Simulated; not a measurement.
# Ni5Th, PBE +U with spin-orbit coupling: a self-consistent calculation at fixed positions

Program: an electronic-structure code (development build), plane waves with its own PAW datasets. The cell matches entry 1538952 of the Crystallography Open Database, at 1.031 times its volume per atom.

## Input

Lengths are in Å, energies in eV and positions fractional. Keys for the starting density, mixing and convergence are left out.

```yaml
crystal:
  lattice:
    - [4.97694942, 0.0, 0.0]
    - [-2.48847471, 4.31016348, 0.0]
    - [0.0, 0.0, 4.02621669]
  atoms:
    - { symbol: Ni, position: [0.3333, 0.6667, 0.0], spin: 2, spin_axis: [1.0, 0.0, 0.0] }
    - { symbol: Ni, position: [0.6666, 0.3333, 0.0], spin: 2, spin_axis: [-0.5, 0.86602, 0.0] }
    - { symbol: Ni, position: [0.5, 0.0, 0.5], spin: 2, spin_axis: [-0.49999, -0.86603, 0.0] }
    - { symbol: Ni, position: [0.5, 0.5, 0.5], spin: 2, spin_axis: [1.0, 1.0e-05, 0.0] }
    - { symbol: Ni, position: [0.0, 0.5, 0.5], spin: 2, spin_axis: [-0.50002, 0.86602, 0.0] }
    - { symbol: Th, position: [0.0, 0.0, 0.0] }
kpoints:
  mp_grid: { grid: [4, 4, 5], shift: [0.0, 0.0, 0.0] }
magnetization:
  noncollinear: true
  spin_orbit: true
scf:
  occupations: { method: fermi_dirac }
hamiltonian:
  pseudopotentials: { kind: paw_fr }
  xc: pbe
  hubbard:
    projectors: all-electron-ortho-atomic
    sites: [{ species: Ni, l: d, u_eff: 2.55 }]
basis:
  ecutwfc: 420
```

## Result

- Free energy: -42503.4436 eV per cell, -7083.9073 eV per atom (its zero depends on the PAW datasets)
- Energy extrapolated to zero smearing: -42503.3722 eV per cell
- Valence electrons: 102
- k-points at the start of the run: 50
- Spin: spinor wavefunctions
- Total spin moment of the cell: about (0.6, 1.0, 0.0) μB

Electrons near each atom are the smooth valence density's integral over a sphere (radii in Å: Ni 1.38, Th 1.40). The spheres may overlap, only waves up to 11 Å⁻¹ are summed, and the values aren't ionic charges. The spin moments are the program's own, under a smooth weight round each atom that overlaps its neighbours', so an atom can show some of a neighbour's spin and they needn't add up to the total.

| Atom | Electrons | Spin moment (x, y, z), μB |
|---|---|---|
| Ni 1 | 17.94 | 0.09, 0.16, 0.00 |
| Ni 2 | 17.94 | 0.09, 0.16, 0.00 |
| Ni 3 | 17.94 | 0.17, 0.28, 0.00 |
| Ni 4 | 17.94 | 0.17, 0.28, 0.00 |
| Ni 5 | 17.94 | 0.17, 0.28, 0.00 |
| Th 6 | 8.50 | -0.03, -0.05, 0.00 |

Eigenvalues of the Hubbard occupation matrices (spin and orbital together):

- Ni 1 3d: 0.82 0.82 0.89 0.90 0.90 0.90 0.91 0.92 0.92 0.92
- Ni 2 3d: 0.82 0.82 0.89 0.90 0.90 0.90 0.91 0.92 0.92 0.92
- Ni 3 3d: 0.73 0.84 0.85 0.90 0.91 0.92 0.93 0.93 0.93 0.95
- Ni 4 3d: 0.74 0.84 0.85 0.90 0.91 0.92 0.93 0.93 0.93 0.95
- Ni 5 3d: 0.73 0.84 0.85 0.90 0.91 0.92 0.93 0.93 0.93 0.95

Long-wave Fourier components of the smooth valence density, as its integral over the cell times exp(-iG·r), in electrons:

| h k l | d, Å | Re | Im |
|---|---|---|---|
| 1 0 0 | 4.310 | -24.6 | 0.00 |
| 1 -1 0 | 4.310 | -24.6 | 0.00 |
| 0 1 0 | 4.310 | -24.6 | 0.00 |
| 0 0 1 | 4.026 | -9.10 | 0.00 |
| 1 0 1 | 2.942 | 3.66 | 0.00 |
| 1 0 -1 | 2.942 | 3.66 | 0.00 |
| 1 -1 1 | 2.942 | 3.66 | 0.00 |
| 1 -1 -1 | 2.942 | 3.66 | 0.00 |
| 0 1 1 | 2.942 | 3.67 | 0.00 |
| 0 1 -1 | 2.942 | 3.67 | 0.00 |
| 2 -1 0 | 2.489 | 14.6 | 0.02 |
| 1 1 0 | 2.489 | 14.6 | 0.01 |
| 1 -2 0 | 2.489 | 14.6 | 0.01 |
| 2 0 0 | 2.155 | 23.6 | -0.01 |

This state isn't known to be the ground state.
